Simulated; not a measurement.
# Au2Y2, a composed functional: a self-consistent calculation at fixed positions

Program: an electronic-structure code (development build), plane waves with its own PAW datasets. The cell is strained, with displaced atoms. It was generated, and needn't be a real material.

## Input

Lengths are in Å, energies in eV and positions fractional. Keys for the starting density, mixing and convergence are left out.

```yaml
crystal:
  lattice:
    - [3.581966, -0.031119, -3.591288]
    - [0.009568, 3.62992, 0.040687]
    - [3.488887, 0.050256, 3.498208]
  atoms:
    - { symbol: Au, position: [0.9622, 0.019374, 0.960201] }
    - { symbol: Au, position: [0.445116, 0.087105, 0.543803] }
    - { symbol: "Y", position: [0.01081, 0.476655, 0.456426] }
    - { symbol: "Y", position: [0.547664, 0.528102, 0.920249] }
kpoints:
  mp_grid: { grid: [2, 3, 2], shift: [0, 0, 0] }
magnetization:
  spin_polarized: false
scf:
  occupations: { method: fermi_dirac }
hamiltonian:
  pseudopotentials: { kind: paw }
  xc:
    exchange: pbe
    correlation: pbe
    exx: { coeff: 0.432, omega: 0.311 }
basis:
  ecutwfc: 420
```

## Result

The hybrid ran on the mesh above. Its free energy and density were then corrected to a 4×5×4 mesh, by adding the change that a PBE run showed between the two meshes.

- Free energy: -34016.7557 eV per cell, -8504.1889 eV per atom (its zero depends on the PAW datasets)
- Valence electrons: 60
- k-points at the start of the run: 8
- Spin: not polarised

Electrons near each atom are the smooth valence density's integral over a sphere (radii in Å: Au 1.40, Y 1.40). The spheres may overlap, only waves up to 11 Å⁻¹ are summed, and the values aren't ionic charges.

| Atom | Electrons |
|---|---|
| Au 1 | 18.03 |
| Au 2 | 18.12 |
| Y 3 | 8.86 |
| Y 4 | 9.02 |

Long-wave Fourier components of the smooth valence density, as its integral over the cell times exp(-iG·r), in electrons:

| h k l | d, Å | Re | Im |
|---|---|---|---|
| 1 0 0 | 5.072 | 0.82 | 0.22 |
| 0 0 1 | 4.940 | -0.57 | 9.90 |
| 0 1 0 | 3.629 | 12.6 | -8.61 |
| 1 0 -1 | 3.543 | 14.2 | 14.2 |
| 1 0 1 | 3.534 | 13.1 | 4.73 |
| 1 -1 0 | 2.969 | 3.72 | -4.48 |
| 0 1 1 | 2.953 | 3.47 | 10.4 |
| 1 1 0 | 2.935 | -0.34 | 0.98 |
| 0 1 -1 | 2.897 | 0.72 | 1.47 |
| 1 -1 -1 | 2.565 | 20.9 | 5.82 |
| 1 1 1 | 2.539 | 26.0 | 0.54 |
| 2 0 0 | 2.536 | 23.9 | 7.86 |
| 1 -1 1 | 2.525 | 24.0 | 13.1 |
| 1 1 -1 | 2.507 | 25.7 | -4.81 |

This state isn't known to be the ground state.
